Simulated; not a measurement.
# Ru2O4, LDA with spin-orbit coupling: a self-consistent calculation at fixed positions

Program: an electronic-structure code (development build), plane waves with its own PAW datasets. The cell is strained, with displaced atoms. It was generated, and needn't be a real material.

## Input

Lengths are in Å, energies in eV and positions fractional. Keys for the starting density, mixing and convergence are left out.

```yaml
crystal:
  lattice:
    - [4.463301, -0.003514, 0.001582]
    - [-0.003514, 4.471319, 0.004967]
    - [0.001092, 0.00343, 3.081159]
  atoms:
    - { symbol: Ru, position: [0.992905, 0.000812, 0.99236], spin: 2, spin_axis: [1.0, -0.00079, 0.00035] }
    - { symbol: Ru, position: [0.503604, 0.497812, 0.491719], spin: 2, spin_axis: [1.0, -0.00079, 0.00035] }
    - { symbol: O, position: [0.317088, 0.29285, 0.013385] }
    - { symbol: O, position: [0.181027, 0.80091, 0.499321] }
    - { symbol: O, position: [0.68139, 0.695673, 0.002215] }
    - { symbol: O, position: [0.797822, 0.189116, 0.497732] }
kpoints:
  mp_grid: { grid: [4, 4, 6], shift: [0.5, 0.5, 0.5] }
magnetization:
  noncollinear: true
  spin_orbit: true
scf:
  occupations: { method: methfessel_paxton, width: 0.0291 }
hamiltonian:
  pseudopotentials: { kind: paw_fr }
  xc: lda
basis:
  ecutwfc: 420
```

## Result

- Free energy: -13737.2151 eV per cell, -2289.5359 eV per atom (its zero depends on the PAW datasets)
- Energy extrapolated to zero smearing: -13737.2152 eV per cell
- Valence electrons: 56
- k-points at the start of the run: 96
- Spin: spinor wavefunctions
- Total spin moment of the cell: about (0.3, -0.2, -0.1) μB

Electrons near each atom are the smooth valence density's integral over a sphere (radii in Å: Ru 1.40, O 0.95). The spheres may overlap, only waves up to 11 Å⁻¹ are summed, and the values aren't ionic charges. The spin moments are the program's own, under a smooth weight round each atom that overlaps its neighbours', so an atom can show some of a neighbour's spin and they needn't add up to the total.

| Atom | Electrons | Spin moment (x, y, z), μB |
|---|---|---|
| Ru 1 | 15.97 | 0.09, -0.05, -0.02 |
| Ru 2 | 16.03 | 0.08, -0.05, -0.01 |
| O 3 | 5.72 | 0.03, -0.02, -0.01 |
| O 4 | 5.71 | 0.03, -0.02, -0.01 |
| O 5 | 5.75 | 0.03, -0.02, -0.01 |
| O 6 | 5.75 | 0.03, -0.02, -0.01 |

Long-wave Fourier components of the smooth valence density, as the integral over the cell of the density times exp(-iG·r), in electrons:

| h k l | d, Å | Re | Im |
|---|---|---|---|
| 0 1 0 | 4.471 | 0.46 | -0.23 |
| 1 0 0 | 4.463 | -0.58 | 1.04 |
| 1 -1 0 | 3.161 | 21.9 | -0.40 |
| 1 1 0 | 3.156 | 22.0 | 0.92 |
| 0 0 1 | 3.081 | -0.01 | -0.56 |
| 0 1 1 | 2.540 | 10.7 | 0.79 |
| 1 0 1 | 2.537 | 9.81 | 0.92 |
| 1 0 -1 | 2.535 | 10.2 | -0.94 |
| 0 1 -1 | 2.534 | 11.3 | -0.96 |
| 0 2 0 | 2.236 | 2.96 | -0.61 |
| 2 0 0 | 2.232 | 4.17 | -0.41 |
| 1 -1 -1 | 2.208 | 11.7 | 0.88 |
| 1 1 1 | 2.207 | -11.5 | -0.37 |
| 1 -1 1 | 2.205 | 11.6 | 0.24 |

This state isn't known to be the ground state.
